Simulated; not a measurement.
# In8Au4Ca4, a composed functional: a self-consistent calculation at fixed positions

Program: an electronic-structure code (development build), plane waves with its own PAW datasets. The cell is a slab in vacuum. It was generated, and needn't be a real material.

## Input

Lengths are in Å, energies in eV and positions fractional. Keys for the starting density, mixing and convergence are left out.

```yaml
crystal:
  lattice:
    - [4.696387, 0.0, 0.0]
    - [2.338969, 5.481585, 0.0]
    - [0.0, 0.0, 27.767925]
  atoms:
    - { symbol: In, position: [0.323894, 0.280745, 0.220131] }
    - { symbol: In, position: [0.345518, 0.281222, 0.503884] }
    - { symbol: In, position: [0.649411, 0.71849, 0.084456] }
    - { symbol: In, position: [0.589746, 0.727898, 0.365478] }
    - { symbol: In, position: [0.610025, 0.7483, 0.252666] }
    - { symbol: In, position: [0.625554, 0.756018, 0.530562] }
    - { symbol: In, position: [0.347946, 0.279511, 0.113941] }
    - { symbol: In, position: [0.350818, 0.262842, 0.392559] }
    - { symbol: Au, position: [0.772986, 0.416132, 0.167584] }
    - { symbol: Au, position: [0.758052, 0.417478, 0.448685] }
    - { symbol: Au, position: [0.215113, 0.578049, 0.028764] }
    - { symbol: Au, position: [0.195047, 0.582278, 0.310709] }
    - { symbol: Ca, position: [0.05758, 0.835025, 0.165108] }
    - { symbol: Ca, position: [0.028421, 0.863595, 0.448698] }
    - { symbol: Ca, position: [0.904832, 0.178643, 0.025399] }
    - { symbol: Ca, position: [0.891221, 0.161533, 0.308807] }
kpoints:
  mp_grid: { grid: [4, 4, 1], shift: [0.5, 0.0, 0.0] }
magnetization:
  spin_polarized: false
scf:
  occupations: { method: fermi_dirac, width: 0.081 }
  lower_state_search: "off"
hamiltonian:
  pseudopotentials: { kind: paw }
  xc: { exchange: { rpw86: 0.38, slater: 0.62 }, correlation: pbe }
basis:
  ecutwfc: 420
```

## Result

- Free energy: -102876.4447 eV per cell, -6429.7778 eV per atom (its zero depends on the PAW datasets)
- Energy extrapolated to zero smearing: -102876.3578 eV per cell
- Valence electrons: 220
- k-points at the start of the run: 8
- Spin: not polarised

Electrons near each atom are the smooth valence density's integral over a sphere (radii in Å: In 1.40, Au 1.40, Ca 1.40). The spheres may overlap, only waves up to 11 Å⁻¹ are summed, and the values aren't ionic charges.

| Atom | Electrons |
|---|---|
| In 1 | 11.47 |
| In 2 | 11.40 |
| In 3 | 11.44 |
| In 4 | 11.47 |
| In 5 | 11.43 |
| In 6 | 11.34 |
| In 7 | 11.48 |
| In 8 | 11.47 |
| Au 9 | 17.86 |
| Au 10 | 17.84 |
| Au 11 | 17.75 |
| Au 12 | 17.81 |
| Ca 13 | 8.39 |
| Ca 14 | 8.39 |
| Ca 15 | 8.31 |
| Ca 16 | 8.37 |

Long-wave Fourier components of the smooth valence density, as the integral over the cell of the density times exp(-iG·r), in electrons:

| h k l | d, Å | Re | Im |
|---|---|---|---|
| 0 0 1 | 27.768 | -16.3 | -121 |
| 0 0 2 | 13.884 | 23.4 | -5.98 |
| 0 0 3 | 9.256 | -14.2 | -34.6 |
| 0 0 4 | 6.942 | 16.7 | -7.98 |
| 0 0 5 | 5.554 | -7.10 | -9.86 |
| 0 1 0 | 5.482 | -50.3 | -1.19 |
| 0 1 1 | 5.378 | -6.09 | 30.7 |
| 0 1 -1 | 5.378 | -1.67 | -27.1 |
| 0 1 2 | 5.099 | -8.51 | -0.19 |
| 0 1 -2 | 5.099 | -3.48 | -4.79 |
| 0 1 3 | 4.716 | -10.4 | 32.3 |
| 0 1 -3 | 4.716 | 8.35 | 8.75 |
| 0 0 6 | 4.628 | 23.5 | -7.50 |
| 1 0 0 | 4.320 | -13.3 | -0.67 |

This state isn't known to be the ground state.
